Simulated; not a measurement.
# Al4Nd4, a composed functional: a self-consistent calculation at fixed positions

Program: an electronic-structure code (development build), plane waves with its own PAW datasets. The cell is strained, with displaced atoms. It was generated, and needn't be a real material.

## Input

Lengths are in Å, energies in eV and positions fractional. Keys for the starting density, mixing and convergence are left out.

```yaml
crystal:
  lattice:
    - [7.564439, -0.049949, 0.046089]
    - [-0.049949, 7.637911, 0.03902]
    - [0.023045, 0.01951, 3.867751]
  atoms:
    - { symbol: Al, position: [0.994015, 0.998854, 0.996969] }
    - { symbol: Al, position: [0.990838, 0.492175, 0.95779] }
    - { symbol: Al, position: [0.497266, 0.996211, 0.020615] }
    - { symbol: Al, position: [0.483962, 0.493178, 0.997485] }
    - { symbol: Nd, position: [0.240947, 0.246616, 0.485178] }
    - { symbol: Nd, position: [0.247316, 0.753135, 0.500964] }
    - { symbol: Nd, position: [0.751312, 0.259799, 0.460979] }
    - { symbol: Nd, position: [0.749697, 0.741369, 0.472085] }
kpoints:
  mp_grid: { grid: [3, 3, 5], shift: [0.5, 0.5, 0.5] }
magnetization:
  spin_polarized: false
scf:
  occupations: { method: fermi_dirac }
  lower_state_search: "off"
hamiltonian:
  pseudopotentials: { kind: paw }
  xc:
    exchange: { pbe: { weight: 1.0, kappa: 1.111, mu: 0.2143 } }
    correlation: pbe
basis:
  ecutwfc: 420
```

## Result

- Free energy: -31471.9926 eV per cell, -3933.9991 eV per atom (its zero depends on the PAW datasets)
- Energy extrapolated to zero smearing: -31470.7976 eV per cell
- Valence electrons: 68
- k-points at the start of the run: 23
- Spin: not polarised

Electrons near each atom are the smooth valence density's integral over a sphere (radii in Å: Al 1.40, Nd 1.40). The spheres may overlap, only waves up to 11 Å⁻¹ are summed, and the values aren't ionic charges.

| Atom | Electrons |
|---|---|
| Al 1 | 1.86 |
| Al 2 | 1.89 |
| Al 3 | 1.85 |
| Al 4 | 1.86 |
| Nd 5 | 11.51 |
| Nd 6 | 11.50 |
| Nd 7 | 11.51 |
| Nd 8 | 11.50 |

Long-wave Fourier components of the smooth valence density, as its integral over the cell times exp(-iG·r), in electrons:

| h k l | d, Å | Re | Im |
|---|---|---|---|
| 0 1 0 | 7.637 | -0.91 | -0.14 |
| 1 0 0 | 7.564 | 0.99 | -0.03 |
| 1 -1 0 | 5.410 | 0.00 | -0.98 |
| 1 1 0 | 5.339 | 0.01 | -2.14 |
| 0 0 1 | 3.867 | -29.2 | -4.15 |
| 0 2 0 | 3.819 | -29.2 | 0.40 |
| 2 0 0 | 3.782 | -29.0 | -0.63 |
| 0 1 1 | 3.465 | -0.71 | -0.38 |
| 1 0 1 | 3.460 | 1.92 | 0.60 |
| 0 1 -1 | 3.436 | 1.85 | -0.01 |
| 1 -2 0 | 3.427 | -0.47 | 0.09 |
| 1 0 -1 | 3.426 | -3.15 | -0.02 |
| 2 -1 0 | 3.407 | 1.03 | -0.12 |
| 1 2 0 | 3.391 | -0.73 | 0.04 |

This state isn't known to be the ground state.
